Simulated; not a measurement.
# CdCaO4Li2, PBE: a self-consistent calculation at fixed positions

Program: an electronic-structure code (development build), plane waves with its own PAW datasets. The cell is a known structure type with other elements put in, at an estimated volume. It was generated, and needn't be a real material.

## Input

Lengths are in Å, energies in eV and positions fractional. Keys for the starting density, mixing and convergence are left out.

```yaml
crystal:
  lattice:
    - [-2.619438, 2.619438, 3.366292]
    - [2.619438, -2.619438, 3.366292]
    - [2.619438, 2.619438, -3.366292]
  atoms:
    - { symbol: Cd, position: [0.0, 0.0, 0.0] }
    - { symbol: Ca, position: [0.5, 0.5, 0.0] }
    - { symbol: O, position: [0.331, 0.331, 0.378] }
    - { symbol: O, position: [0.669, 0.047, 0.0] }
    - { symbol: O, position: [0.953, 0.953, 0.622] }
    - { symbol: O, position: [0.047, 0.669, 0.0] }
    - { symbol: Li, position: [0.75, 0.25, 0.5] }
    - { symbol: Li, position: [0.25, 0.75, 0.5] }
kpoints:
  mp_grid: { grid: [4, 4, 5], shift: [0.0, 0.0, 0.0] }
magnetization:
  spin_polarized: false
scf:
  occupations: { method: fermi_dirac, width: 0.0265 }
  lower_state_search: "off"
hamiltonian:
  pseudopotentials: { kind: paw }
  xc: pbe
basis:
  ecutwfc: 420
```

## Result

- Free energy: -12743.6519 eV per cell, -1592.9565 eV per atom (its zero depends on the PAW datasets)
- Energy extrapolated to zero smearing: -12743.6380 eV per cell
- Valence electrons: 60
- k-points at the start of the run: 27
- Spin: not polarised

Electrons near each atom are the smooth valence density's integral over a sphere (radii in Å: Cd 1.40, Ca 1.40, O 0.95, Li 1.40). The spheres may overlap, only waves up to 11 Å⁻¹ are summed, and the values aren't ionic charges.

| Atom | Electrons |
|---|---|
| Cd 1 | 21.99 |
| Ca 2 | 8.43 |
| O 3 | 5.84 |
| O 4 | 5.84 |
| O 5 | 5.84 |
| O 6 | 5.84 |
| Li 7 | 3.35 |
| Li 8 | 3.35 |

Long-wave Fourier components of the smooth valence density, as its integral over the cell times exp(-iG·r), in electrons:

| h k l | d, Å | Re | Im |
|---|---|---|---|
| 0 1 0 | 4.135 | 13.7 | 0.00 |
| 0 1 -1 | 4.135 | 13.7 | 0.00 |
| 1 0 0 | 4.135 | 13.7 | 0.00 |
| 1 0 -1 | 4.135 | 13.7 | 0.00 |
| 1 -1 0 | 3.704 | 20.2 | 0.00 |
| 0 0 1 | 3.704 | 20.2 | 0.00 |
| 1 1 -1 | 3.366 | 12.2 | 0.00 |
| 1 -1 1 | 2.619 | 8.68 | 0.00 |
| 1 -1 -1 | 2.619 | 8.68 | 0.00 |
| 0 2 -1 | 2.491 | 19.3 | -13.3 |
| 1 1 0 | 2.491 | 19.3 | 13.3 |
| 2 0 -1 | 2.491 | 19.3 | -13.3 |
| 1 1 -2 | 2.491 | 19.3 | 13.3 |
| 0 1 1 | 2.213 | 3.87 | 6.89 |

This state isn't known to be the ground state.
